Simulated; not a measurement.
# Yb2Pd6B4, PBE: a self-consistent calculation at fixed positions

Program: an electronic-structure code (development build), plane waves with its own PAW datasets. The cell is a slab in vacuum. It was generated, and needn't be a real material.

## Input

Lengths are in Å, energies in eV and positions fractional. Keys for the starting density, mixing and convergence are left out.

```yaml
crystal:
  lattice:
    - [5.556208, 0.0, 0.0]
    - [0.02839, 3.084326, 0.0]
    - [0.0, 0.0, 21.625813]
  atoms:
    - { symbol: Yb, position: [0.903205, 0.015811, 0.033841] }
    - { symbol: Yb, position: [0.401993, 0.026769, 0.26482] }
    - { symbol: Pd, position: [0.674448, 0.489788, 0.147419] }
    - { symbol: Pd, position: [0.155433, 0.513371, 0.366047] }
    - { symbol: Pd, position: [0.152488, 0.529798, 0.148025] }
    - { symbol: Pd, position: [0.674889, 0.488316, 0.365787] }
    - { symbol: Pd, position: [0.420223, 0.506478, 0.035241] }
    - { symbol: Pd, position: [0.927923, 0.539489, 0.259386] }
    - { symbol: B, position: [0.425716, 0.998895, 0.111575] }
    - { symbol: B, position: [0.911732, 0.006346, 0.331617] }
    - { symbol: B, position: [0.910711, 0.019255, 0.185366] }
    - { symbol: B, position: [0.42298, 0.048223, 0.408456] }
kpoints:
  mp_grid: { grid: [3, 6, 1], shift: [0.5, 0.5, 0.0] }
magnetization:
  spin_polarized: false
scf:
  occupations: { method: fermi_dirac, width: 0.0389 }
  lower_state_search: "off"
hamiltonian:
  pseudopotentials: { kind: paw }
  xc: pbe
basis:
  ecutwfc: 420
```

## Result

- Free energy: -70051.0604 eV per cell, -5837.5884 eV per atom (its zero depends on the PAW datasets)
- Energy extrapolated to zero smearing: -70051.0355 eV per cell
- Valence electrons: 168
- k-points at the start of the run: 9
- Spin: not polarised

Electrons near each atom are the smooth valence density's integral over a sphere (radii in Å: Yb 1.40, Pd 1.40, B 1.15). The spheres may overlap, only waves up to 11 Å⁻¹ are summed, and the values aren't ionic charges.

| Atom | Electrons |
|---|---|
| Yb 1 | 22.05 |
| Yb 2 | 22.11 |
| Pd 3 | 17.67 |
| Pd 4 | 17.56 |
| Pd 5 | 17.60 |
| Pd 6 | 17.59 |
| Pd 7 | 17.29 |
| Pd 8 | 17.73 |
| B 9 | 2.76 |
| B 10 | 3.02 |
| B 11 | 2.95 |
| B 12 | 2.40 |

Long-wave Fourier components of the smooth valence density, as its integral over the cell times exp(-iG·r), in electrons:

| h k l | d, Å | Re | Im |
|---|---|---|---|
| 0 0 1 | 21.626 | 34.5 | -114 |
| 0 0 2 | 10.813 | -18.7 | -9.35 |
| 0 0 3 | 7.209 | 35.0 | -20.4 |
| 1 0 0 | 5.556 | 3.64 | 1.53 |
| 0 0 4 | 5.407 | -3.31 | -28.1 |
| 1 0 1 | 5.381 | 2.08 | 3.51 |
| 1 0 -1 | 5.381 | 5.60 | 6.50 |
| 1 0 2 | 4.942 | 4.80 | 4.15 |
| 1 0 -2 | 4.942 | -1.32 | 8.97 |
| 1 0 3 | 4.401 | 6.85 | -0.17 |
| 1 0 -3 | 4.401 | -4.98 | 3.42 |
| 0 0 5 | 4.325 | 15.3 | -4.40 |
| 1 0 4 | 3.875 | -0.12 | -1.61 |
| 1 0 -4 | 3.875 | -1.21 | -2.92 |

This state isn't known to be the ground state.
